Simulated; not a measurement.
# BeY2, r2SCAN: a self-consistent calculation at fixed positions

Program: an electronic-structure code (development build), plane waves with its own PAW datasets. The cell is a known structure type with other elements put in, at an estimated volume. It was generated, and needn't be a real material.

## Input

Lengths are in Å, energies in eV and positions fractional. Keys for the starting density, mixing and convergence are left out.

```yaml
crystal:
  lattice:
    - [1.80342, 3.123612, 0.0]
    - [-1.80342, 3.123612, 0.0]
    - [0.0, -2.082408, 5.958266]
  atoms:
    - { symbol: Be, position: [0.0, 0.0, 0.0] }
    - { symbol: "Y", position: [0.25793, 0.25793, 0.77379] }
    - { symbol: "Y", position: [0.74207, 0.74207, 0.22621] }
kpoints:
  mp_grid: { grid: [6, 6, 3], shift: [0.5, 0.5, 0.5] }
magnetization:
  spin_polarized: false
scf:
  occupations: { method: cold, width: 0.2194 }
  lower_state_search: "off"
hamiltonian:
  pseudopotentials: { kind: paw }
  xc: r2scan
basis:
  ecutwfc: 500
```

## Result

- Free energy: -7810.3484 eV per cell, -2603.4495 eV per atom (its zero depends on the PAW datasets)
- Energy extrapolated to zero smearing: -7810.3462 eV per cell
- Valence electrons: 24
- k-points at the start of the run: 33
- Spin: not polarised

Electrons near each atom are the smooth valence density's integral over a sphere (radii in Å: Be 1.31, Y 1.40). The spheres may overlap, only waves up to 11 Å⁻¹ are summed, and the values aren't ionic charges.

| Atom | Electrons |
|---|---|
| Be 1 | 2.36 |
| Y 2 | 9.06 |
| Y 3 | 9.06 |

Long-wave Fourier components of the smooth valence density, as its integral over the cell times exp(-iG·r), in electrons:

| h k l | d, Å | Re | Im |
|---|---|---|---|
| 0 0 1 | 5.958 | 4.32 | 0.00 |
| 0 1 0 | 3.077 | 0.19 | 0.00 |
| 1 1 -1 | 3.077 | 0.20 | 0.00 |
| 1 0 0 | 3.077 | 0.19 | 0.00 |
| 0 0 2 | 2.979 | -9.28 | 0.00 |
| 0 1 -1 | 2.949 | -9.61 | 0.00 |
| 1 1 0 | 2.949 | -9.61 | 0.00 |
| 1 0 -1 | 2.949 | -9.61 | 0.00 |
| 0 1 1 | 2.560 | 8.75 | 0.00 |
| 1 1 -2 | 2.560 | 8.75 | 0.00 |
| 1 0 1 | 2.560 | 8.75 | 0.00 |
| 1 1 1 | 2.352 | -1.65 | 0.00 |
| 0 1 -2 | 2.352 | -1.65 | 0.00 |
| 1 0 -2 | 2.352 | -1.65 | 0.00 |

This state isn't known to be the ground state.
